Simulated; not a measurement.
# ZnCa2N2, PBE: a self-consistent calculation at fixed positions

Program: an electronic-structure code (development build), plane waves with its own PAW datasets. The cell is strained, with displaced atoms. It was generated, and needn't be a real material.

## Input

Lengths are in Å, energies in eV and positions fractional. Keys for the starting density, mixing and convergence are left out.

```yaml
crystal:
  lattice:
    - [0.031256, 3.729681, 0.056731]
    - [3.40673, 0.031256, 0.074661]
    - [1.587128, 1.780271, -6.516996]
  atoms:
    - { symbol: Zn, position: [0.99477, 0.023292, 0.993411] }
    - { symbol: Ca, position: [0.376301, 0.333371, 0.315761] }
    - { symbol: Ca, position: [0.638326, 0.640946, 0.691406] }
    - { symbol: "N", position: [0.173668, 0.10168, 0.720004] }
    - { symbol: "N", position: [0.891247, 0.839436, 0.289877] }
kpoints:
  mp_grid: { grid: [5, 5, 3], shift: [0.0, 0.0, 0.0] }
magnetization:
  spin_polarized: false
scf:
  occupations: { method: fermi_dirac, width: 0.0794 }
  lower_state_search: "off"
hamiltonian:
  pseudopotentials: { kind: paw }
  xc: pbe
basis:
  ecutwfc: 420
```

## Result

- Free energy: -7723.7136 eV per cell, -1544.7427 eV per atom (its zero depends on the PAW datasets)
- Energy extrapolated to zero smearing: -7723.7100 eV per cell
- Valence electrons: 42
- k-points at the start of the run: 38
- Spin: not polarised

Electrons near each atom are the smooth valence density's integral over a sphere (radii in Å: Zn 1.40, Ca 1.40, N 1.02). The spheres may overlap, only waves up to 11 Å⁻¹ are summed, and the values aren't ionic charges.

| Atom | Electrons |
|---|---|
| Zn 1 | 11.82 |
| Ca 2 | 8.53 |
| Ca 3 | 8.58 |
| N 4 | 4.80 |
| N 5 | 4.70 |

Long-wave Fourier components of the smooth valence density, as the integral over the cell of the density times exp(-iG·r), in electrons:

| h k l | d, Å | Re | Im |
|---|---|---|---|
| 0 0 1 | 6.576 | 2.28 | 0.65 |
| 1 0 0 | 3.615 | 5.43 | -0.33 |
| 1 0 1 | 3.559 | 8.60 | -0.11 |
| 0 1 0 | 3.329 | 6.95 | -0.90 |
| 0 0 2 | 3.288 | -6.97 | 1.55 |
| 0 1 1 | 3.263 | 6.40 | -0.64 |
| 1 0 -1 | 2.883 | 12.5 | 0.73 |
| 1 0 2 | 2.799 | 12.9 | 1.53 |
| 0 1 -1 | 2.745 | 12.6 | -1.63 |
| 0 1 2 | 2.636 | 12.1 | -0.83 |
| 1 1 1 | 2.535 | 22.8 | -0.72 |
| 1 -1 0 | 2.493 | 21.8 | -2.00 |
| 1 1 0 | 2.407 | 4.44 | -0.91 |
| 1 -1 1 | 2.340 | 1.76 | 2.60 |

This state isn't known to be the ground state.
